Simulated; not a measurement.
# W, PBEsol: a self-consistent calculation at fixed positions

Program: an electronic-structure code (development build), plane waves with its own PAW datasets. The cell matches entry 9006501 of the Crystallography Open Database, at 0.991 times its volume per atom.

## Input

Lengths are in Å, energies in eV and positions fractional. Keys for the starting density, mixing and convergence are left out.

```yaml
crystal:
  lattice:
    - [-1.59621317, 1.59621317, 1.59621317]
    - [1.59621317, -1.59621317, 1.59621317]
    - [1.59621317, 1.59621317, -1.59621317]
  atoms:
    - { symbol: W, position: [0.0, 0.0, 0.0] }
kpoints:
  mp_grid: { grid: [8, 8, 8], shift: [0.0, 0.0, 0.0] }
magnetization:
  spin_polarized: false
scf:
  occupations: { method: fermi_dirac, width: 0.025 }
  lower_state_search: "off"
hamiltonian:
  pseudopotentials: { kind: paw }
  xc: pbesol
basis:
  ecutwfc: 420
```

## Result

- Free energy: -10256.5467 eV per cell, -10256.5467 eV per atom (its zero depends on the PAW datasets)
- Energy extrapolated to zero smearing: -10256.5467 eV per cell
- Valence electrons: 14
- k-points at the start of the run: 29
- Spin: not polarised

Electrons near each atom are the smooth valence density's integral over a sphere (radii in Å: W 1.40). The spheres may overlap, only waves up to 11 Å⁻¹ are summed, and the values aren't ionic charges.

| Atom | Electrons |
|---|---|
| W 1 | 12.61 |

Long-wave Fourier components of the smooth valence density, as its integral over the cell times exp(-iG·r), in electrons:

| h k l | d, Å | Re | Im |
|---|---|---|---|
| 0 0 1 | 2.257 | 4.84 | 0.00 |
| 0 1 0 | 2.257 | 4.84 | 0.00 |
| 0 1 -1 | 2.257 | 4.84 | 0.00 |
| 1 0 0 | 2.257 | 4.84 | 0.00 |
| 1 0 -1 | 2.257 | 4.84 | 0.00 |
| 1 -1 0 | 2.257 | 4.84 | 0.00 |
| 1 1 -1 | 1.596 | 2.18 | 0.00 |
| 1 -1 1 | 1.596 | 2.18 | 0.00 |
| 1 -1 -1 | 1.596 | 2.18 | 0.00 |
| 0 1 1 | 1.303 | 1.05 | 0.00 |
| 0 1 -2 | 1.303 | 1.05 | 0.00 |
| 0 2 -1 | 1.303 | 1.05 | 0.00 |
| 1 0 1 | 1.303 | 1.05 | 0.00 |
| 1 0 -2 | 1.303 | 1.05 | 0.00 |

This state isn't known to be the ground state.
